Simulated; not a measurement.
# Se4GeHgAg2S, PBE: a self-consistent calculation at fixed positions

Program: an electronic-structure code (development build), plane waves with its own PAW datasets. The cell is a crystal's, with a point defect. It was generated, and needn't be a real material.

## Input

Lengths are in Å, energies in eV and positions fractional. Keys for the starting density, mixing and convergence are left out.

```yaml
crystal:
  lattice:
    - [0.002715, 5.871417, 0.047985]
    - [6.034302, 0.002715, -0.004138]
    - [3.022483, 2.890971, -5.874992]
  atoms:
    - { symbol: Se, position: [0.379949, 0.359289, 0.74208] }
    - { symbol: Se, position: [0.62184, 0.155607, 0.238409] }
    - { symbol: Se, position: [0.911077, 0.89606, 0.666324] }
    - { symbol: Se, position: [0.188559, 0.566127, 0.273771] }
    - { symbol: Ge, position: [0.489823, 0.506935, 0.985405] }
    - { symbol: Hg, position: [0.015979, 0.050392, 0.019262] }
    - { symbol: Ag, position: [0.712949, 0.30048, 0.482454] }
    - { symbol: Ag, position: [0.283551, 0.762454, 0.445736] }
    - { symbol: S, position: [0.552506, 0.985016, 0.059353] }
kpoints:
  mp_grid: { grid: [4, 4, 3], shift: [0.0, 0.0, 0.5] }
magnetization:
  spin_polarized: false
scf:
  occupations: { method: fermi_dirac, width: 0.0387 }
  lower_state_search: "off"
hamiltonian:
  pseudopotentials: { kind: paw }
  xc: pbe
basis:
  ecutwfc: 420
```

## Result

- Free energy: -56063.0054 eV per cell, -6229.2228 eV per atom (its zero depends on the PAW datasets)
- Energy extrapolated to zero smearing: -56062.9946 eV per cell
- Valence electrons: 142
- k-points at the start of the run: 26
- Spin: not polarised

Electrons near each atom are the smooth valence density's integral over a sphere (radii in Å: Se 1.40, Ge 1.40, Hg 1.40, Ag 1.40, S 1.32). The spheres may overlap, only waves up to 11 Å⁻¹ are summed, and the values aren't ionic charges.

| Atom | Electrons |
|---|---|
| Se 1 | 15.39 |
| Se 2 | 15.51 |
| Se 3 | 14.92 |
| Se 4 | 15.30 |
| Ge 5 | 12.91 |
| Hg 6 | 18.71 |
| Ag 7 | 18.24 |
| Ag 8 | 18.46 |
| S 9 | 5.62 |

Long-wave Fourier components of the smooth valence density, as its integral over the cell times exp(-iG·r), in electrons:

| h k l | d, Å | Re | Im |
|---|---|---|---|
| 0 0 1 | 5.896 | -7.56 | -11.8 |
| 0 1 1 | 5.375 | 10.2 | -8.52 |
| 0 1 0 | 5.369 | 2.07 | -11.7 |
| 1 0 0 | 5.289 | -9.74 | -6.43 |
| 1 0 1 | 5.222 | -2.53 | 2.45 |
| 1 1 1 | 4.210 | -9.33 | -12.9 |
| 1 -1 0 | 4.206 | -1.43 | 3.52 |
| 1 -1 -1 | 3.444 | 30.6 | -38.0 |
| 1 1 0 | 3.443 | 52.5 | 36.5 |
| 1 1 2 | 3.409 | 50.6 | -39.9 |
| 1 -1 1 | 3.404 | 47.7 | 57.4 |
| 0 1 2 | 3.296 | 3.79 | -13.6 |
| 0 1 -1 | 3.292 | 5.77 | -9.02 |
| 1 0 -1 | 3.291 | 3.35 | -6.06 |

This state isn't known to be the ground state.
